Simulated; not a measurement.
# I2Ti2Au8H2, r2SCAN: a self-consistent calculation at fixed positions

Program: an electronic-structure code (development build), plane waves with its own PAW datasets. The cell is a known structure type with other elements put in, at an estimated volume. It was generated, and needn't be a real material.

## Input

Lengths are in Å, energies in eV and positions fractional. Keys for the starting density, mixing and convergence are left out.

```yaml
crystal:
  lattice:
    - [5.2889263, 0.0, 0.0]
    - [2.64446315, -6.35526088, 0.0]
    - [0.0023747, 0.0, -7.15956349]
  atoms:
    - { symbol: I, position: [0.77094, 0.38992, 0.6449] }
    - { symbol: I, position: [0.16086, 0.61008, 0.1449] }
    - { symbol: Ti, position: [0.4641, 0.0024, 0.8962] }
    - { symbol: Ti, position: [0.4665, 0.9976, 0.3962] }
    - { symbol: Au, position: [0.7014, 0.1132, 0.6455] }
    - { symbol: Au, position: [0.8146, 0.8868, 0.1455] }
    - { symbol: Au, position: [0.0416, 0.3128, 0.4301] }
    - { symbol: Au, position: [0.3544, 0.6872, 0.9301] }
    - { symbol: Au, position: [0.5753, 0.3174, 0.4285] }
    - { symbol: Au, position: [0.8927, 0.6826, 0.9285] }
    - { symbol: Au, position: [0.2081, 0.1758, 0.1468] }
    - { symbol: Au, position: [0.3839, 0.8242, 0.6468] }
    - { symbol: H, position: [0.035, 0.33, 0.14] }
    - { symbol: H, position: [0.365, 0.67, 0.64] }
kpoints:
  mp_grid: { grid: [4, 3, 3], shift: [0.0, 0.5, 0.5] }
magnetization:
  spin_polarized: false
scf:
  occupations: { method: fermi_dirac, width: 0.0833 }
  lower_state_search: "off"
hamiltonian:
  pseudopotentials: { kind: paw }
  xc: r2scan
basis:
  ecutwfc: 500
```

## Result

- Free energy: -125343.3139 eV per cell, -8953.0939 eV per atom (its zero depends on the PAW datasets)
- Energy extrapolated to zero smearing: -125343.2203 eV per cell
- Valence electrons: 212
- k-points at the start of the run: 19
- Spin: not polarised

Electrons near each atom are the smooth valence density's integral over a sphere (radii in Å: I 1.40, Ti 1.40, Au 1.40, H 0.66). The spheres may overlap, only waves up to 11 Å⁻¹ are summed, and the values aren't ionic charges.

| Atom | Electrons |
|---|---|
| I 1 | 17.50 |
| I 2 | 17.49 |
| Ti 3 | 11.84 |
| Ti 4 | 11.84 |
| Au 5 | 19.44 |
| Au 6 | 19.44 |
| Au 7 | 19.14 |
| Au 8 | 19.14 |
| Au 9 | 19.57 |
| Au 10 | 19.57 |
| Au 11 | 19.09 |
| Au 12 | 19.09 |
| H 13 | 1.71 |
| H 14 | 1.71 |

Long-wave Fourier components of the smooth valence density, as its integral over the cell times exp(-iG·r), in electrons:

| h k l | d, Å | Re | Im |
|---|---|---|---|
| 0 1 0 | 6.355 | 11.4 | 0.00 |
| 1 0 0 | 4.883 | -11.9 | 1.20 |
| 1 1 0 | 4.883 | -11.9 | 1.20 |
| 0 1 1 | 4.753 | -17.9 | 56.1 |
| 0 1 -1 | 4.753 | 17.9 | 56.1 |
| 1 0 1 | 4.035 | 0.63 | -44.7 |
| 1 1 1 | 4.035 | -0.63 | 44.7 |
| 1 0 -1 | 4.034 | 38.9 | 2.12 |
| 1 1 -1 | 4.034 | -38.9 | -2.11 |
| 0 0 2 | 3.580 | 18.3 | -18.0 |
| 1 2 0 | 3.307 | -38.4 | 6.91 |
| 1 -1 0 | 3.307 | -38.4 | 6.91 |
| 0 2 0 | 3.178 | -26.2 | 0.00 |
| 0 1 2 | 3.119 | -11.8 | -12.3 |

This state isn't known to be the ground state.
